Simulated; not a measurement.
# Zn4Au4Eu4, r2SCAN: a self-consistent calculation at fixed positions

Program: an electronic-structure code (development build), plane waves with its own PAW datasets. The cell is a known structure type with other elements put in, at an estimated volume. It was generated, and needn't be a real material.

## Input

Lengths are in Å, energies in eV and positions fractional. Keys for the starting density, mixing and convergence are left out.

```yaml
crystal:
  lattice:
    - [7.29268, 0.0, 0.0]
    - [0.0, 4.351177, 0.0]
    - [0.0, 0.0, 8.484307]
  atoms:
    - { symbol: Zn, position: [0.1453, 0.25, 0.062] }
    - { symbol: Zn, position: [0.3547, 0.75, 0.562] }
    - { symbol: Zn, position: [0.6453, 0.25, 0.438] }
    - { symbol: Zn, position: [0.8547, 0.75, 0.938] }
    - { symbol: Au, position: [0.26111, 0.25, 0.37497] }
    - { symbol: Au, position: [0.23889, 0.75, 0.87497] }
    - { symbol: Au, position: [0.76111, 0.25, 0.12503] }
    - { symbol: Au, position: [0.73889, 0.75, 0.62503] }
    - { symbol: Eu, position: [0.03654, 0.25, 0.68344] }
    - { symbol: Eu, position: [0.46346, 0.75, 0.18344] }
    - { symbol: Eu, position: [0.53654, 0.25, 0.81656] }
    - { symbol: Eu, position: [0.96346, 0.75, 0.31656] }
kpoints:
  mp_grid: { grid: [3, 4, 2], shift: [0.5, 0.5, 0.5] }
magnetization:
  spin_polarized: false
scf:
  occupations: { method: fermi_dirac, width: 0.0182 }
  lower_state_search: standard
hamiltonian:
  pseudopotentials: { kind: paw }
  xc: r2scan
basis:
  ecutwfc: 500
```

## Result

- Free energy: -101055.4693 eV per cell, -8421.2891 eV per atom (its zero depends on the PAW datasets)
- Energy extrapolated to zero smearing: -101055.4497 eV per cell
- Valence electrons: 192
- k-points at the start of the run: 12 (the crystal's symmetry wasn't imposed)
- Spin: not polarised

Electrons near each atom are the smooth valence density's integral over a sphere (radii in Å: Zn 1.40, Au 1.40, Eu 1.40). The spheres may overlap, only waves up to 11 Å⁻¹ are summed, and the values aren't ionic charges.

| Atom | Electrons |
|---|---|
| Zn 1 | 11.19 |
| Zn 2 | 11.19 |
| Zn 3 | 11.19 |
| Zn 4 | 11.19 |
| Au 5 | 17.91 |
| Au 6 | 17.91 |
| Au 7 | 17.91 |
| Au 8 | 17.91 |
| Eu 9 | 14.70 |
| Eu 10 | 14.70 |
| Eu 11 | 14.70 |
| Eu 12 | 14.70 |

Long-wave Fourier components of the smooth valence density, as its integral over the cell times exp(-iG·r), in electrons:

| h k l | d, Å | Re | Im |
|---|---|---|---|
| 1 0 1 | 5.530 | 5.37 | 0.00 |
| 1 0 -1 | 5.530 | 5.37 | 0.00 |
| 0 0 2 | 4.242 | -4.88 | 0.00 |
| 0 1 1 | 3.872 | -12.0 | 0.00 |
| 0 1 -1 | 3.872 | 12.0 | 0.00 |
| 1 0 2 | 3.667 | 26.2 | 0.00 |
| 1 0 -2 | 3.667 | -26.2 | 0.00 |
| 2 0 0 | 3.646 | -23.4 | 0.00 |
| 1 1 1 | 3.420 | 14.1 | 0.00 |
| 1 1 -1 | 3.420 | 14.1 | 0.00 |
| 1 -1 1 | 3.420 | -14.1 | 0.00 |
| 1 -1 -1 | 3.420 | -14.1 | 0.00 |
| 2 0 1 | 3.350 | 8.82 | 0.00 |
| 2 0 -1 | 3.350 | -8.82 | 0.00 |

This state isn't known to be the ground state.
